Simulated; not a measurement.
# Ga4Ba, revPBE: a self-consistent calculation at fixed positions

Program: an electronic-structure code (development build), plane waves with its own PAW datasets. The cell matches entry 2311014 of the Crystallography Open Database, at 0.992 times its volume per atom.

## Input

Lengths are in Å, energies in eV and positions fractional. Keys for the starting density, mixing and convergence are left out.

```yaml
crystal:
  lattice:
    - [0.0, 4.547203, 0.0]
    - [4.547203, 0.0, 0.0]
    - [2.273601, 2.273601, -5.389832]
  atoms:
    - { symbol: Ga, position: [0.75, 0.25, 0.5] }
    - { symbol: Ga, position: [0.25, 0.75, 0.5] }
    - { symbol: Ga, position: [0.377, 0.377, 0.246] }
    - { symbol: Ga, position: [0.623, 0.623, 0.754] }
    - { symbol: Ba, position: [0.0, 0.0, 0.0] }
kpoints:
  mp_grid: { grid: [4, 4, 4], shift: [0.0, 0.0, 0.5] }
magnetization:
  spin_polarized: false
scf:
  occupations: { method: cold, width: 0.0128 }
  lower_state_search: "off"
hamiltonian:
  pseudopotentials: { kind: paw }
  xc: revpbe
basis:
  ecutwfc: 420
```

## Result

- Free energy: -21106.5897 eV per cell, -4221.3179 eV per atom (its zero depends on the PAW datasets)
- Energy extrapolated to zero smearing: -21106.5896 eV per cell
- Valence electrons: 62
- k-points at the start of the run: 11
- Spin: not polarised

Electrons near each atom are the smooth valence density's integral over a sphere (radii in Å: Ga 1.40, Ba 1.40). The spheres may overlap, only waves up to 11 Å⁻¹ are summed, and the values aren't ionic charges.

| Atom | Electrons |
|---|---|
| Ga 1 | 12.00 |
| Ga 2 | 12.00 |
| Ga 3 | 12.06 |
| Ga 4 | 12.06 |
| Ba 5 | 7.34 |

Long-wave Fourier components of the smooth valence density, as its integral over the cell times exp(-iG·r), in electrons:

| h k l | d, Å | Re | Im |
|---|---|---|---|
| 0 0 1 | 5.390 | -15.3 | 0.00 |
| 0 1 0 | 4.190 | -9.70 | 0.00 |
| 0 1 1 | 4.190 | -9.70 | 0.00 |
| 1 0 0 | 4.190 | -9.70 | 0.00 |
| 1 0 1 | 4.190 | -9.70 | 0.00 |
| 1 1 1 | 3.215 | 3.75 | 0.00 |
| 1 -1 0 | 3.215 | 3.75 | 0.00 |
| 0 1 2 | 2.819 | 14.9 | 0.00 |
| 0 1 -1 | 2.819 | 14.9 | 0.00 |
| 1 0 2 | 2.819 | 14.9 | 0.00 |
| 1 0 -1 | 2.819 | 14.9 | 0.00 |
| 1 1 0 | 2.761 | 20.6 | 0.00 |
| 1 1 2 | 2.761 | 20.6 | 0.00 |
| 1 -1 1 | 2.761 | 20.6 | 0.00 |

This state isn't known to be the ground state.
